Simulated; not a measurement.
# Na5SCoO2, r2SCAN: a self-consistent calculation at fixed positions

Program: an electronic-structure code (development build), plane waves with its own PAW datasets. The cell is a slab in vacuum. It was generated, and needn't be a real material.

## Input

Lengths are in Å, energies in eV and positions fractional. Keys for the starting density, mixing and convergence are left out.

```yaml
crystal:
  lattice:
    - [4.468106, 0.0, 0.0]
    - [0.015325, 7.81937, 0.0]
    - [0.0, 0.0, 19.3180684]
  atoms:
    - { symbol: Na, position: [0.005772, 0.50165, 0.4427259] }
    - { symbol: S, position: [0.510324, 0.494845, 0.55999742] }
    - { symbol: Na, position: [0.490115, 0.249634, 0.44499768] }
    - { symbol: Na, position: [0.985095, 0.250622, 0.55857245] }
    - { symbol: Na, position: [0.510753, 0.747674, 0.44524958] }
    - { symbol: Na, position: [0.014736, 0.74387, 0.55496548] }
    - { symbol: Co, position: [0.00525, 0.995692, 0.44440746] }
    - { symbol: O, position: [0.004208, 0.209225, 0.44602403] }
    - { symbol: O, position: [0.994402, 0.775472, 0.44000258] }
kpoints:
  mp_grid: { grid: [4, 3, 1], shift: [0.0, 0.5, 0.0] }
magnetization:
  spin_polarized: false
scf:
  occupations: { method: fermi_dirac, width: 0.0832 }
  lower_state_search: "off"
hamiltonian:
  pseudopotentials: { kind: paw }
  xc: r2scan
efield:
  axis: 3
  dipole_correction: true
basis:
  ecutwfc: 500
```

## Result

- Free energy: -14619.9209 eV per cell, -1624.4357 eV per atom (its zero depends on the PAW datasets)
- Energy extrapolated to zero smearing: -14619.8088 eV per cell
- Valence electrons: 80
- k-points at the start of the run: 7
- Spin: not polarised

Electrons near each atom are the smooth valence density's integral over a sphere (radii in Å: Na 1.40, S 1.32, Co 1.39, O 0.95). The spheres may overlap, only waves up to 11 Å⁻¹ are summed, and the values aren't ionic charges.

| Atom | Electrons |
|---|---|
| Na 1 | 8.43 |
| S 2 | 5.22 |
| Na 3 | 8.40 |
| Na 4 | 8.32 |
| Na 5 | 8.42 |
| Na 6 | 8.30 |
| Co 7 | 17.80 |
| O 8 | 5.77 |
| O 9 | 5.74 |

Long-wave Fourier components of the smooth valence density, as its integral over the cell times exp(-iG·r), in electrons:

| h k l | d, Å | Re | Im |
|---|---|---|---|
| 0 0 1 | 19.318 | -74.3 | -10.7 |
| 0 0 2 | 9.659 | 58.5 | 19.8 |
| 0 1 0 | 7.819 | 4.20 | 0.48 |
| 0 1 1 | 7.248 | -3.38 | -6.24 |
| 0 1 -1 | 7.248 | -4.73 | 5.36 |
| 0 0 3 | 6.439 | -36.0 | -26.0 |
| 0 1 2 | 6.077 | 2.46 | 10.7 |
| 0 1 -2 | 6.077 | 4.72 | -10.0 |
| 0 1 3 | 4.971 | -1.52 | -13.0 |
| 0 1 -3 | 4.971 | -3.96 | 12.7 |
| 0 0 4 | 4.830 | 11.0 | 28.6 |
| 1 0 0 | 4.468 | 28.7 | -0.38 |
| 1 0 1 | 4.353 | -27.1 | -2.53 |
| 1 0 -1 | 4.353 | -26.4 | 3.25 |

This state isn't known to be the ground state.
